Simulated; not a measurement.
# OsH3Tm, PBE +U: a self-consistent calculation at fixed positions

Program: an electronic-structure code (development build), plane waves with its own PAW datasets. The cell is a known structure type with other elements put in, at an estimated volume. It was generated, and needn't be a real material.

## Input

Lengths are in Å, energies in eV and positions fractional. Keys for the starting density, mixing and convergence are left out.

```yaml
crystal:
  lattice:
    - [3.58063835, 0.0, 0.0]
    - [0.0, 3.58063835, 0.0]
    - [0.0, 0.0, 3.58063835]
  atoms:
    - { symbol: Os, position: [0.0, 0.0, 0.0], spin: 2.0 }
    - { symbol: H, position: [0.5, 0.0, 0.0], spin: 0.0 }
    - { symbol: H, position: [0.0, 0.5, 0.0], spin: 0.0 }
    - { symbol: H, position: [0.0, 0.0, 0.5], spin: 0.0 }
    - { symbol: Tm, position: [0.5, 0.5, 0.5], spin: -2.0 }
kpoints:
  mp_grid: { grid: [5, 5, 5], shift: [0.5, 0.5, 0.5] }
magnetization:
  spin_polarized: true
scf:
  occupations: { method: fermi_dirac }
hamiltonian:
  pseudopotentials: { kind: paw }
  xc: pbe
  hubbard:
    projectors: all-electron-ortho-atomic
    sites:
      - { species: Os, l: d, u_eff: 1.06 }
      - { species: Tm, l: f, u_eff: 5.26 }
basis:
  ecutwfc: 420
```

## Result

- Free energy: -24343.4829 eV per cell, -4868.6966 eV per atom (its zero depends on the PAW datasets)
- Energy extrapolated to zero smearing: -24343.4567 eV per cell
- Valence electrons: 42
- k-points at the start of the run: 63 (the crystal's symmetry wasn't imposed)
- Spin: collinear
- Total spin moment of the cell: about -1.1 μB

Electrons near each atom are the smooth valence density's integral over a sphere (radii in Å: Os 1.40, H 0.66, Tm 1.40). The spheres may overlap, only waves up to 11 Å⁻¹ are summed, and the values aren't ionic charges. The spin moments are the program's own, from other spheres that don't overlap.

| Atom | Electrons | Spin moment, μB |
|---|---|---|
| Os 1 | 15.37 | -0.01 |
| H 2 | 0.74 | 0.00 |
| H 3 | 0.74 | 0.00 |
| H 4 | 0.74 | 0.00 |
| Tm 5 | 21.02 | -1.12 |

Long-wave Fourier components of the smooth valence density, as its integral over the cell times exp(-iG·r), in electrons:

| h k l | d, Å | Re | Im |
|---|---|---|---|
| 0 0 1 | 3.581 | -5.89 | 0.00 |
| 0 1 0 | 3.581 | -5.89 | 0.00 |
| 1 0 0 | 3.581 | -5.89 | 0.00 |
| 0 1 1 | 2.532 | 21.2 | 0.00 |
| 0 1 -1 | 2.532 | 21.2 | 0.00 |
| 1 0 1 | 2.532 | 21.2 | 0.00 |
| 1 0 -1 | 2.532 | 21.2 | 0.00 |
| 1 1 0 | 2.532 | 21.2 | 0.00 |
| 1 -1 0 | 2.532 | 21.2 | 0.00 |
| 1 1 1 | 2.067 | -8.02 | 0.00 |
| 1 1 -1 | 2.067 | -8.02 | 0.00 |
| 1 -1 1 | 2.067 | -8.02 | 0.00 |
| 1 -1 -1 | 2.067 | -8.02 | 0.00 |
| 0 0 2 | 1.790 | 15.4 | 0.00 |

This state isn't known to be the ground state. An open f shell has many self-consistent states, and a run often ends in a higher one.
